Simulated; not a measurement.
# NbPb, a composed functional: a self-consistent calculation at fixed positions

Program: an electronic-structure code (development build), plane waves with its own PAW datasets. The cell is a known structure type with other elements put in, at an estimated volume. It was generated, and needn't be a real material.

## Input

Lengths are in Å, energies in eV and positions fractional. Keys for the starting density, mixing and convergence are left out.

```yaml
crystal:
  lattice:
    - [3.50457388, 0.0, 0.0]
    - [0.0, 3.50457388, 0.0]
    - [0.0, 0.0, 3.50457388]
  atoms:
    - { symbol: Nb, position: [0.5, 0.5, 0.5] }
    - { symbol: Pb, position: [0.0, 0.0, 0.0] }
kpoints:
  mp_grid: { grid: [5, 5, 5], shift: [0.5, 0.5, 0.5] }
magnetization:
  spin_polarized: false
scf:
  occupations: { method: fermi_dirac }
  lower_state_search: "off"
hamiltonian:
  pseudopotentials: { kind: paw }
  xc:
    exchange: { pbe: { weight: 1.0, kappa: 0.636, mu: 0.1143 } }
    correlation: { pbe: { weight: 1.0, beta: 0.0468 } }
basis:
  ecutwfc: 420
```

## Result

- Free energy: -16222.1236 eV per cell, -8111.0618 eV per atom (its zero depends on the PAW datasets)
- Energy extrapolated to zero smearing: -16222.1020 eV per cell
- Valence electrons: 27
- k-points at the start of the run: 10
- Spin: not polarised

Electrons near each atom are the smooth valence density's integral over a sphere (radii in Å: Nb 1.40, Pb 1.40). The spheres may overlap, only waves up to 11 Å⁻¹ are summed, and the values aren't ionic charges.

| Atom | Electrons |
|---|---|
| Nb 1 | 11.17 |
| Pb 2 | 12.28 |

Long-wave Fourier components of the smooth valence density, as its integral over the cell times exp(-iG·r), in electrons:

| h k l | d, Å | Re | Im |
|---|---|---|---|
| 0 0 1 | 3.505 | 0.80 | 0.00 |
| 0 1 0 | 3.505 | 0.80 | 0.00 |
| 1 0 0 | 3.505 | 0.80 | 0.00 |
| 0 1 1 | 2.478 | 11.2 | 0.00 |
| 0 1 -1 | 2.478 | 11.2 | 0.00 |
| 1 0 1 | 2.478 | 11.2 | 0.00 |
| 1 0 -1 | 2.478 | 11.2 | 0.00 |
| 1 1 0 | 2.478 | 11.2 | 0.00 |
| 1 -1 0 | 2.478 | 11.2 | 0.00 |
| 1 1 1 | 2.023 | 0.53 | 0.00 |
| 1 1 -1 | 2.023 | 0.53 | 0.00 |
| 1 -1 1 | 2.023 | 0.53 | 0.00 |
| 1 -1 -1 | 2.023 | 0.53 | 0.00 |
| 0 0 2 | 1.752 | 6.11 | 0.00 |

This state isn't known to be the ground state.
